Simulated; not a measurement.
# Pb2O6Rb4, PBE: a self-consistent calculation at fixed positions

Program: an electronic-structure code (development build), plane waves with its own PAW datasets. The cell is strained, with displaced atoms. It was generated, and needn't be a real material.

## Input

Lengths are in Å, energies in eV and positions fractional. Keys for the starting density, mixing and convergence are left out.

```yaml
crystal:
  lattice:
    - [5.535283, 3.799067, 0.023924]
    - [5.593018, -3.882564, 0.002391]
    - [-0.014595, -0.017272, -6.16774]
  atoms:
    - { symbol: Pb, position: [0.094563, 0.904398, 0.754088] }
    - { symbol: Pb, position: [0.878665, 0.11971, 0.258236] }
    - { symbol: O, position: [0.115198, 0.128243, 0.027511] }
    - { symbol: O, position: [0.908805, 0.881972, 0.497576] }
    - { symbol: O, position: [0.865876, 0.866996, 0.99269] }
    - { symbol: O, position: [0.139638, 0.130945, 0.501204] }
    - { symbol: O, position: [0.363429, 0.626015, 0.823781] }
    - { symbol: O, position: [0.60004, 0.39921, 0.328114] }
    - { symbol: Rb, position: [0.491393, 0.173979, 0.736418] }
    - { symbol: Rb, position: [0.512242, 0.807555, 0.257345] }
    - { symbol: Rb, position: [0.815095, 0.517029, 0.73717] }
    - { symbol: Rb, position: [0.193229, 0.487933, 0.229612] }
kpoints:
  mp_grid: { grid: [3, 3, 3], shift: [0.5, 0.5, 0.5] }
magnetization:
  spin_polarized: false
scf:
  occupations: { method: fermi_dirac }
  lower_state_search: "off"
hamiltonian:
  pseudopotentials: { kind: paw }
  xc: pbe
basis:
  ecutwfc: 420
```

## Result

- Free energy: -40285.3188 eV per cell, -3357.1099 eV per atom (its zero depends on the PAW datasets)
- Energy extrapolated to zero smearing: -40285.3172 eV per cell
- Valence electrons: 100
- k-points at the start of the run: 14
- Spin: not polarised

Electrons near each atom are the smooth valence density's integral over a sphere (radii in Å: Pb 1.40, O 0.95, Rb 1.40). The spheres may overlap, only waves up to 11 Å⁻¹ are summed, and the values aren't ionic charges.

| Atom | Electrons |
|---|---|
| Pb 1 | 12.16 |
| Pb 2 | 12.05 |
| O 3 | 5.54 |
| O 4 | 5.64 |
| O 5 | 5.53 |
| O 6 | 5.53 |
| O 7 | 5.50 |
| O 8 | 5.49 |
| Rb 9 | 7.47 |
| Rb 10 | 7.47 |
| Rb 11 | 7.46 |
| Rb 12 | 7.48 |

Long-wave Fourier components of the smooth valence density, as its integral over the cell times exp(-iG·r), in electrons:

| h k l | d, Å | Re | Im |
|---|---|---|---|
| 0 1 0 | 6.366 | 16.9 | -0.31 |
| 1 0 0 | 6.277 | 17.3 | -0.35 |
| 0 0 1 | 6.168 | -1.11 | -0.68 |
| 1 1 0 | 5.564 | 21.4 | 0.38 |
| 0 1 1 | 4.434 | -10.5 | 5.96 |
| 0 1 -1 | 4.425 | 8.91 | 2.93 |
| 1 0 -1 | 4.416 | -7.15 | -4.76 |
| 1 0 1 | 4.383 | 8.71 | -1.80 |
| 1 1 -1 | 4.141 | 0.14 | 2.16 |
| 1 1 1 | 4.121 | -2.34 | 0.35 |
| 1 -1 0 | 3.840 | 18.9 | 0.53 |
| 1 2 0 | 3.360 | 2.60 | 0.61 |
| 2 1 0 | 3.321 | 4.14 | 0.95 |
| 1 -1 -1 | 3.268 | -25.2 | 6.78 |

This state isn't known to be the ground state.
